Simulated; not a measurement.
# Br4TmCs2, PBE: a self-consistent calculation at fixed positions

Program: an electronic-structure code (development build), plane waves with its own PAW datasets. The cell is a known structure type with other elements put in, then strained and with its atoms displaced. It was generated, and needn't be a real material.

## Input

Lengths are in Å, energies in eV and positions fractional. Keys for the starting density, mixing and convergence are left out.

```yaml
crystal:
  lattice:
    - [0.013303, 5.521097, 0.011823]
    - [5.548423, 0.013303, -0.014044]
    - [2.803142, 2.748444, -8.750432]
  atoms:
    - { symbol: Br, position: [0.176619, 0.162941, 0.68716] }
    - { symbol: Br, position: [0.842299, 0.830048, 0.322879] }
    - { symbol: Tm, position: [0.011584, 0.989349, 0.998437] }
    - { symbol: Cs, position: [0.377822, 0.34313, 0.287954] }
    - { symbol: Cs, position: [0.625474, 0.642311, 0.704111] }
    - { symbol: Br, position: [0.00723, 0.50651, 0.997268] }
    - { symbol: Br, position: [0.501178, 0.989387, 0.989627] }
kpoints:
  mp_grid: { grid: [4, 4, 2], shift: [0.0, 0.5, 0.5] }
magnetization:
  spin_polarized: false
scf:
  occupations: { method: fermi_dirac }
  lower_state_search: "off"
hamiltonian:
  pseudopotentials: { kind: paw }
  xc: pbe
basis:
  ecutwfc: 420
```

## Result

- Free energy: -35398.5450 eV per cell, -5056.9350 eV per atom (its zero depends on the PAW datasets)
- Energy extrapolated to zero smearing: -35398.3666 eV per cell
- Valence electrons: 69
- k-points at the start of the run: 16
- Spin: not polarised

Electrons near each atom are the smooth valence density's integral over a sphere (radii in Å: Br 1.40, Tm 1.40, Cs 1.40). The spheres may overlap, only waves up to 11 Å⁻¹ are summed, and the values aren't ionic charges.

| Atom | Electrons |
|---|---|
| Br 1 | 6.14 |
| Br 2 | 6.12 |
| Tm 3 | 21.05 |
| Cs 4 | 6.68 |
| Cs 5 | 6.69 |
| Br 6 | 6.18 |
| Br 7 | 6.18 |

Long-wave Fourier components of the smooth valence density, as its integral over the cell times exp(-iG·r), in electrons:

| h k l | d, Å | Re | Im |
|---|---|---|---|
| 0 0 1 | 8.749 | 25.1 | 0.82 |
| 0 1 1 | 5.297 | 18.5 | 1.77 |
| 0 1 0 | 5.281 | 18.1 | 1.71 |
| 1 0 0 | 5.272 | 16.5 | -1.88 |
| 1 0 1 | 5.259 | 20.1 | -2.39 |
| 0 0 2 | 4.375 | 12.9 | 1.09 |
| 0 1 2 | 4.030 | 18.0 | 3.65 |
| 1 0 -1 | 4.018 | 17.4 | -1.51 |
| 0 1 -1 | 4.010 | 18.2 | 1.02 |
| 1 0 2 | 4.001 | 18.7 | -0.15 |
| 1 1 1 | 3.923 | 27.1 | -0.20 |
| 1 -1 0 | 3.904 | 26.8 | -3.38 |
| 1 1 2 | 3.580 | 4.30 | -0.28 |
| 1 1 0 | 3.579 | 4.66 | 0.09 |

This state isn't known to be the ground state.
